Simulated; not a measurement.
# Cd2Ge2Li4S8, PBE: a self-consistent calculation at fixed positions

Program: an electronic-structure code (development build), plane waves with its own PAW datasets. The cell is a slab in vacuum. It was generated, and needn't be a real material.

## Input

Lengths are in Å, energies in eV and positions fractional. Keys for the starting density, mixing and convergence are left out.

```yaml
crystal:
  lattice:
    - [6.469183, 0.0, 0.0]
    - [0.474182, -6.590435, 0.0]
    - [0.0, 0.0, 17.589608]
  atoms:
    - { symbol: Cd, position: [0.347636, 0.864926, 0.412154] }
    - { symbol: Cd, position: [0.863216, 0.150575, 0.178435] }
    - { symbol: Ge, position: [0.367155, 0.832394, 0.178197] }
    - { symbol: Ge, position: [0.852627, 0.17838, 0.410145] }
    - { symbol: Li, position: [0.862404, 0.673732, 0.295191] }
    - { symbol: Li, position: [0.364596, 0.335013, 0.291449] }
    - { symbol: Li, position: [0.871547, 0.671404, 0.061268] }
    - { symbol: Li, position: [0.376445, 0.330701, 0.064102] }
    - { symbol: S, position: [0.756835, 0.872521, 0.411591] }
    - { symbol: S, position: [0.265151, 0.131872, 0.178947] }
    - { symbol: S, position: [0.243701, 0.66814, 0.285781] }
    - { symbol: S, position: [0.745625, 0.341815, 0.305482] }
    - { symbol: S, position: [0.252626, 0.670776, 0.07339] }
    - { symbol: S, position: [0.751567, 0.335559, 0.055747] }
    - { symbol: S, position: [0.707925, 0.808232, 0.180801] }
    - { symbol: S, position: [0.202269, 0.198633, 0.412929] }
kpoints:
  mp_grid: { grid: [3, 3, 1], shift: [0.0, 0.0, 0.0] }
magnetization:
  spin_polarized: false
scf:
  occupations: { method: fermi_dirac }
hamiltonian:
  pseudopotentials: { kind: paw }
  xc: pbe
basis:
  ecutwfc: 420
```

## Result

- Free energy: -33143.2445 eV per cell, -2071.4528 eV per atom (its zero depends on the PAW datasets)
- Energy extrapolated to zero smearing: -33143.1334 eV per cell
- Valence electrons: 128
- k-points at the start of the run: 5
- Spin: not polarised

Electrons near each atom are the smooth valence density's integral over a sphere (radii in Å: Cd 1.40, Ge 1.40, Li 1.40, S 1.32). The spheres may overlap, only waves up to 11 Å⁻¹ are summed, and the values aren't ionic charges.

| Atom | Electrons |
|---|---|
| Cd 1 | 18.67 |
| Cd 2 | 18.69 |
| Ge 3 | 13.46 |
| Ge 4 | 13.14 |
| Li 5 | 2.87 |
| Li 6 | 2.85 |
| Li 7 | 2.64 |
| Li 8 | 2.69 |
| S 9 | 5.34 |
| S 10 | 5.55 |
| S 11 | 5.32 |
| S 12 | 5.35 |
| S 13 | 5.28 |
| S 14 | 5.17 |
| S 15 | 5.42 |
| S 16 | 5.35 |

Long-wave Fourier components of the smooth valence density, as the integral over the cell of the density times exp(-iG·r), in electrons:

| h k l | d, Å | Re | Im |
|---|---|---|---|
| 0 0 1 | 17.590 | -7.44 | -88.4 |
| 0 0 2 | 8.795 | -10.3 | 1.81 |
| 0 1 0 | 6.590 | 29.4 | -1.41 |
| 1 0 0 | 6.452 | 0.41 | -0.08 |
| 0 1 1 | 6.171 | -15.3 | -22.9 |
| 0 1 -1 | 6.171 | -13.1 | 19.3 |
| 1 0 1 | 6.058 | 2.39 | 4.40 |
| 1 0 -1 | 6.058 | 0.56 | 6.07 |
| 0 0 3 | 5.863 | -18.7 | -34.6 |
| 0 1 2 | 5.274 | -4.00 | 4.94 |
| 0 1 -2 | 5.274 | -0.64 | -3.12 |
| 1 0 2 | 5.202 | 3.39 | -5.19 |
| 1 0 -2 | 5.202 | -6.56 | -1.26 |
| 1 1 0 | 4.785 | 30.6 | -27.4 |

This state isn't known to be the ground state.
